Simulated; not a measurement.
# Re4Si4, a composed functional +U: a self-consistent calculation at fixed positions

Program: an electronic-structure code (development build), plane waves with its own PAW datasets. The cell is disordered. It was generated, and needn't be a real material.

## Input

Lengths are in Å, energies in eV and positions fractional. Keys for the starting density, mixing and convergence are left out.

```yaml
crystal:
  lattice:
    - [5.013099, -0.5075, 0.201456]
    - [-0.141382, 4.778146, -0.60143]
    - [0.018068, -0.828085, 5.342348]
  atoms:
    - { symbol: Re, position: [0.658664, 0.989252, 0.928125] }
    - { symbol: Re, position: [0.942513, 0.452624, 0.265354] }
    - { symbol: Re, position: [0.403763, 0.52096, 0.573426] }
    - { symbol: Re, position: [0.316967, 0.936076, 0.33358] }
    - { symbol: Si, position: [0.826748, 0.368489, 0.698926] }
    - { symbol: Si, position: [0.36864, 0.395554, 0.997351] }
    - { symbol: Si, position: [0.820569, 0.962065, 0.352222] }
    - { symbol: Si, position: [0.149882, 0.938208, 0.87043] }
kpoints:
  mp_grid: { grid: [4, 4, 4], shift: [0.5, 0.0, 0.5] }
magnetization:
  spin_polarized: false
scf:
  occupations: { method: cold, width: 0.0602 }
  lower_state_search: "off"
hamiltonian:
  pseudopotentials: { kind: paw }
  xc: { exchange: { pbe: 0.46, rpw86: 0.54 }, correlation: pbe }
  hubbard:
    projectors: all-electron-ortho-atomic
    sites: [{ species: Re, l: d, u_eff: 1.29 }]
basis:
  ecutwfc: 420
```

## Result

- Free energy: -46192.0724 eV per cell, -5774.0090 eV per atom (its zero depends on the PAW datasets)
- Energy extrapolated to zero smearing: -46192.0724 eV per cell
- Valence electrons: 76
- k-points at the start of the run: 32
- Spin: not polarised

Electrons near each atom are the smooth valence density's integral over a sphere (radii in Å: Re 1.40, Si 1.40). The spheres may overlap, only waves up to 11 Å⁻¹ are summed, and the values aren't ionic charges.

| Atom | Electrons |
|---|---|
| Re 1 | 13.84 |
| Re 2 | 13.73 |
| Re 3 | 13.70 |
| Re 4 | 13.72 |
| Si 5 | 3.67 |
| Si 6 | 3.72 |
| Si 7 | 3.92 |
| Si 8 | 3.65 |

Eigenvalues of the Hubbard occupation matrices (for one spin):

- Re 1 5d: 0.52 0.58 0.60 0.67 0.71
- Re 2 5d: 0.54 0.58 0.62 0.63 0.69
- Re 3 5d: 0.51 0.59 0.63 0.65 0.68
- Re 4 5d: 0.56 0.57 0.59 0.65 0.68

Long-wave Fourier components of the smooth valence density, as the integral over the cell of the density times exp(-iG·r), in electrons:

| h k l | d, Å | Re | Im |
|---|---|---|---|
| 0 0 1 | 5.196 | -5.17 | -9.51 |
| 1 0 0 | 4.996 | -7.92 | -2.81 |
| 0 1 0 | 4.597 | 0.70 | 1.67 |
| 0 1 -1 | 4.025 | 13.2 | -2.93 |
| 1 0 1 | 3.642 | -2.19 | 2.21 |
| 1 -1 0 | 3.611 | -13.0 | 7.42 |
| 1 0 -1 | 3.562 | 6.94 | 23.6 |
| 1 -1 1 | 3.345 | -14.2 | 18.0 |
| 1 1 0 | 3.193 | -2.61 | -2.33 |
| 0 1 1 | 3.057 | 11.8 | -1.90 |
| 1 1 -1 | 2.959 | 4.66 | -0.97 |
| 1 -1 -1 | 2.691 | 4.66 | -8.60 |
| 0 0 2 | 2.598 | -1.86 | 8.15 |
| 0 1 -2 | 2.580 | 5.27 | -15.1 |

This state isn't known to be the ground state.
